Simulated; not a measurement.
# SrGaPSi, r2SCAN with spin-orbit coupling: a self-consistent calculation at fixed positions

Program: an electronic-structure code (development build), plane waves with its own PAW datasets. The cell is a known structure type with other elements put in, then strained and with its atoms displaced. It was generated, and needn't be a real material.

## Input

Lengths are in Å, energies in eV and positions fractional. Keys for the starting density, mixing and convergence are left out.

```yaml
crystal:
  lattice:
    - [2.166985, 3.751953, -0.072817]
    - [-2.132823, 3.73223, 0.033047]
    - [-0.12645, -0.027426, 5.14804]
  atoms:
    - { symbol: Sr, position: [0.018823, 0.983167, 0.01571] }
    - { symbol: Ga, position: [0.649867, 0.713976, 0.531307] }
    - { symbol: P, position: [0.622192, 0.689066, 0.918155] }
    - { symbol: Si, position: [0.267177, 0.395724, 0.456362] }
kpoints:
  mp_grid: { grid: [5, 5, 4], shift: [0.5, 0.0, 0.0] }
magnetization:
  noncollinear: true
  spin_orbit: true
scf:
  occupations: { method: fermi_dirac, width: 0.0974 }
hamiltonian:
  pseudopotentials: { kind: paw_fr }
  xc: r2scan
basis:
  ecutwfc: 500
```

## Result

- Free energy: -8734.2573 eV per cell, -2183.5643 eV per atom (its zero depends on the PAW datasets)
- Energy extrapolated to zero smearing: -8734.2359 eV per cell
- Valence electrons: 32
- k-points at the start of the run: 51
- Spin: spinor wavefunctions, with every site's spin moment under 0.01 μB

Electrons near each atom are the smooth valence density's integral over a sphere (radii in Å: Sr 1.40, Ga 1.40, P 1.39, Si 1.40). The spheres may overlap, only waves up to 11 Å⁻¹ are summed, and the values aren't ionic charges.

| Atom | Electrons |
|---|---|
| Sr 1 | 8.42 |
| Ga 2 | 12.57 |
| P 3 | 5.17 |
| Si 4 | 3.16 |

Long-wave Fourier components of the smooth valence density, as its integral over the cell times exp(-iG·r), in electrons:

| h k l | d, Å | Re | Im |
|---|---|---|---|
| 0 0 1 | 5.143 | -2.97 | 2.52 |
| 1 1 0 | 3.742 | -2.74 | -8.78 |
| 1 0 0 | 3.740 | -2.35 | 7.68 |
| 0 1 0 | 3.712 | 1.12 | 11.9 |
| 1 0 -1 | 3.096 | 11.5 | -3.34 |
| 0 1 1 | 3.064 | 4.15 | -7.04 |
| 1 1 -1 | 3.041 | 7.97 | 6.13 |
| 1 1 1 | 3.011 | 12.9 | 2.42 |
| 1 0 1 | 2.958 | 6.24 | -7.73 |
| 0 1 -1 | 2.958 | 9.39 | -5.13 |
| 0 0 2 | 2.572 | 12.7 | -2.40 |
| 1 0 -2 | 2.168 | -3.51 | 4.46 |
| 2 1 0 | 2.166 | 10.6 | -0.72 |
| 0 1 2 | 2.152 | 3.40 | 6.80 |

This state isn't known to be the ground state.
